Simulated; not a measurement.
# Rb2CrNaS6, PBE +U: a self-consistent calculation at fixed positions

Program: an electronic-structure code (development build), plane waves with its own PAW datasets. The cell is a known structure type with other elements put in, at an estimated volume. It was generated, and needn't be a real material.

## Input

Lengths are in Å, energies in eV and positions fractional. Keys for the starting density, mixing and convergence are left out.

```yaml
crystal:
  lattice:
    - [0.0, 4.73637051, 4.73637051]
    - [4.73637051, 0.0, 4.73637051]
    - [4.73637051, 4.73637051, 0.0]
  atoms:
    - { symbol: Rb, position: [0.25, 0.25, 0.25] }
    - { symbol: Rb, position: [0.75, 0.75, 0.75] }
    - { symbol: Cr, position: [0.0, 0.0, 0.0] }
    - { symbol: Na, position: [0.5, 0.5, 0.5] }
    - { symbol: S, position: [0.765, 0.235, 0.235] }
    - { symbol: S, position: [0.235, 0.765, 0.235] }
    - { symbol: S, position: [0.235, 0.765, 0.765] }
    - { symbol: S, position: [0.765, 0.235, 0.765] }
    - { symbol: S, position: [0.235, 0.235, 0.765] }
    - { symbol: S, position: [0.765, 0.765, 0.235] }
kpoints:
  mp_grid: { grid: [4, 4, 4], shift: [0.0, 0.0, 0.0] }
magnetization:
  spin_polarized: true
scf:
  occupations: { method: fermi_dirac, width: 0.0433 }
hamiltonian:
  pseudopotentials: { kind: paw }
  xc: pbe
  hubbard:
    projectors: atomic
    sites: [{ species: Cr, l: d, u_eff: 1.13 }]
    double_counting: amf
basis:
  ecutwfc: 420
```

## Result

- Free energy: -16813.8113 eV per cell, -1681.3811 eV per atom (its zero depends on the PAW datasets)
- Energy extrapolated to zero smearing: -16813.7663 eV per cell
- Valence electrons: 77
- k-points at the start of the run: 8
- Spin: collinear
- Total spin moment of the cell: about 1.0 μB

Electrons near each atom are the smooth valence density's integral over a sphere (radii in Å: Rb 1.40, Cr 1.40, Na 1.40, S 1.32). The spheres may overlap, only waves up to 11 Å⁻¹ are summed, and the values aren't ionic charges. The spin moments are the program's own, from other spheres that don't overlap.

| Atom | Electrons | Spin moment, μB |
|---|---|---|
| Rb 1 | 7.50 | 0.01 |
| Rb 2 | 7.50 | 0.01 |
| Cr 3 | 14.22 | -1.09 |
| Na 4 | 8.72 | 0.01 |
| S 5 | 5.22 | 0.23 |
| S 6 | 5.22 | 0.23 |
| S 7 | 5.22 | 0.23 |
| S 8 | 5.22 | 0.23 |
| S 9 | 5.22 | 0.23 |
| S 10 | 5.22 | 0.23 |

Eigenvalues of the Hubbard occupation matrices (spin up; spin down):

- Cr 3 3d: 0.42 0.42 0.42 0.69 0.69; 0.73 0.73 0.75 0.75 0.75

Long-wave Fourier components of the smooth valence density, as its integral over the cell times exp(-iG·r), in electrons:

| h k l | d, Å | Re | Im |
|---|---|---|---|
| 0 0 1 | 5.469 | 6.76 | 0.00 |
| 0 1 0 | 5.469 | 6.76 | 0.00 |
| 1 0 0 | 5.469 | 6.76 | 0.00 |
| 1 1 1 | 5.469 | 6.76 | 0.00 |
| 0 1 1 | 4.736 | 15.5 | 0.00 |
| 1 0 1 | 4.736 | 15.5 | 0.00 |
| 1 1 0 | 4.736 | 15.5 | 0.00 |
| 0 1 -1 | 3.349 | 20.4 | 0.00 |
| 1 0 -1 | 3.349 | 20.4 | 0.00 |
| 1 1 2 | 3.349 | 20.4 | 0.00 |
| 1 2 1 | 3.349 | 20.4 | 0.00 |
| 1 -1 0 | 3.349 | 20.4 | 0.00 |
| 2 1 1 | 3.349 | 20.4 | 0.00 |
| 0 1 2 | 2.856 | 2.08 | 0.00 |

This state isn't known to be the ground state.
